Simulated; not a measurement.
# Bi2As2O8, r2SCAN with spin-orbit coupling: a self-consistent calculation at fixed positions

Program: an electronic-structure code (development build), plane waves with its own PAW datasets. The cell matches entry 9007425 of the Crystallography Open Database, at 0.985 times its volume per atom.

## Input

Lengths are in Å, energies in eV and positions fractional. Keys for the starting density, mixing and convergence are left out.

```yaml
crystal:
  lattice:
    - [0.0, 5.05472, 0.0]
    - [5.05472, 0.0, 0.0]
    - [2.52736, 2.52736, -5.820889]
  atoms:
    - { symbol: Bi, position: [0.5, 0.5, 0.0] }
    - { symbol: Bi, position: [0.25, 0.75, 0.5] }
    - { symbol: As, position: [0.0, 0.0, 0.0] }
    - { symbol: As, position: [0.75, 0.25, 0.5] }
    - { symbol: O, position: [0.229, 0.293, 0.84] }
    - { symbol: O, position: [0.043, 0.181, 0.34] }
    - { symbol: O, position: [0.931, 0.867, 0.84] }
    - { symbol: O, position: [0.617, 0.479, 0.34] }
    - { symbol: O, position: [0.521, 0.957, 0.66] }
    - { symbol: O, position: [0.707, 0.069, 0.16] }
    - { symbol: O, position: [0.819, 0.383, 0.66] }
    - { symbol: O, position: [0.133, 0.771, 0.16] }
kpoints:
  mp_grid: { grid: [4, 4, 3], shift: [0.0, 0.0, 0.5] }
magnetization:
  noncollinear: true
  spin_orbit: true
scf:
  occupations: { method: fermi_dirac }
hamiltonian:
  pseudopotentials: { kind: paw_fr }
  xc: r2scan
basis:
  ecutwfc: 500
```

## Result

- Free energy: -39019.5917 eV per cell, -3251.6326 eV per atom (its zero depends on the PAW datasets)
- Energy extrapolated to zero smearing: -39019.5917 eV per cell
- Valence electrons: 108
- k-points at the start of the run: 26
- Spin: spinor wavefunctions, with every site's spin moment under 0.01 μB

Electrons near each atom are the smooth valence density's integral over a sphere (radii in Å: Bi 1.40, As 1.40, O 0.95). The spheres may overlap, only waves up to 11 Å⁻¹ are summed, and the values aren't ionic charges.

| Atom | Electrons |
|---|---|
| Bi 1 | 12.42 |
| Bi 2 | 12.42 |
| As 3 | 18.07 |
| As 4 | 18.07 |
| O 5 | 5.91 |
| O 6 | 5.91 |
| O 7 | 5.91 |
| O 8 | 5.91 |
| O 9 | 5.91 |
| O 10 | 5.91 |
| O 11 | 5.91 |
| O 12 | 5.91 |

Long-wave Fourier components of the smooth valence density, as its integral over the cell times exp(-iG·r), in electrons:

| h k l | d, Å | Re | Im |
|---|---|---|---|
| 0 1 0 | 4.636 | 7.15 | -7.15 |
| 0 1 1 | 4.636 | 7.15 | 7.15 |
| 1 0 0 | 4.636 | 7.15 | 7.15 |
| 1 0 1 | 4.636 | 7.15 | -7.15 |
| 0 1 2 | 3.078 | 5.68 | -5.68 |
| 0 1 -1 | 3.078 | 5.68 | 5.68 |
| 1 0 2 | 3.078 | 5.68 | 5.68 |
| 1 0 -1 | 3.078 | 5.68 | -5.68 |
| 1 1 0 | 3.046 | 38.2 | 0.00 |
| 1 1 2 | 3.046 | 38.2 | 0.00 |
| 1 -1 1 | 3.046 | 38.2 | 0.00 |
| 1 -1 -1 | 3.046 | 38.2 | 0.00 |
| 0 0 2 | 2.910 | 19.3 | 0.00 |
| 0 2 1 | 2.527 | 11.4 | 0.00 |

This state isn't known to be the ground state.
